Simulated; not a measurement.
# PdPb, a composed functional: a self-consistent calculation at fixed positions

Program: an electronic-structure code (development build), plane waves with its own PAW datasets. The cell is a known structure type with other elements put in, then strained and with its atoms displaced. It was generated, and needn't be a real material.

## Input

Lengths are in Å, energies in eV and positions fractional. Keys for the starting density, mixing and convergence are left out.

```yaml
crystal:
  lattice:
    - [3.554755, -0.02287, -0.004893]
    - [-0.02287, 3.546552, 0.020778]
    - [-0.004893, 0.020778, 3.536159]
  atoms:
    - { symbol: Pd, position: [0.031418, 0.013088, 0.022013] }
    - { symbol: Pb, position: [0.478124, 0.496159, 0.521881] }
kpoints:
  mp_grid: { grid: [5, 5, 5], shift: [0.5, 0.0, 0.0] }
magnetization:
  spin_polarized: false
scf:
  occupations: { method: fermi_dirac }
  lower_state_search: "off"
hamiltonian:
  pseudopotentials: { kind: paw }
  xc: { exchange: { rpbe: 0.88, rpw86: 0.12 }, correlation: lyp }
basis:
  ecutwfc: 420
```

## Result

- Free energy: -18896.8383 eV per cell, -9448.4191 eV per atom (its zero depends on the PAW datasets)
- Energy extrapolated to zero smearing: -18896.8278 eV per cell
- Valence electrons: 32
- k-points at the start of the run: 63
- Spin: not polarised

Electrons near each atom are the smooth valence density's integral over a sphere (radii in Å: Pd 1.40, Pb 1.40). The spheres may overlap, only waves up to 11 Å⁻¹ are summed, and the values aren't ionic charges.

| Atom | Electrons |
|---|---|
| Pd 1 | 17.18 |
| Pb 2 | 12.02 |

Long-wave Fourier components of the smooth valence density, as the integral over the cell of the density times exp(-iG·r), in electrons:

| h k l | d, Å | Re | Im |
|---|---|---|---|
| 1 0 0 | 3.554 | 4.22 | -3.79 |
| 0 1 0 | 3.546 | 4.38 | -1.29 |
| 0 0 1 | 3.536 | 4.38 | -0.62 |
| 1 -1 0 | 2.527 | 16.0 | -0.47 |
| 0 1 1 | 2.519 | 15.8 | -2.87 |
| 1 0 -1 | 2.510 | 15.7 | 1.04 |
| 1 0 1 | 2.503 | 15.4 | -3.28 |
| 1 1 0 | 2.494 | 15.4 | -1.78 |
| 0 1 -1 | 2.489 | 15.7 | 1.51 |
| 1 -1 -1 | 2.066 | 3.41 | -0.94 |
| 1 -1 1 | 2.046 | 3.00 | -1.82 |
| 1 1 1 | 2.045 | 2.58 | -3.22 |
| 1 1 -1 | 2.032 | 3.34 | -2.36 |
| 2 0 0 | 1.777 | 8.89 | -1.44 |

This state isn't known to be the ground state.
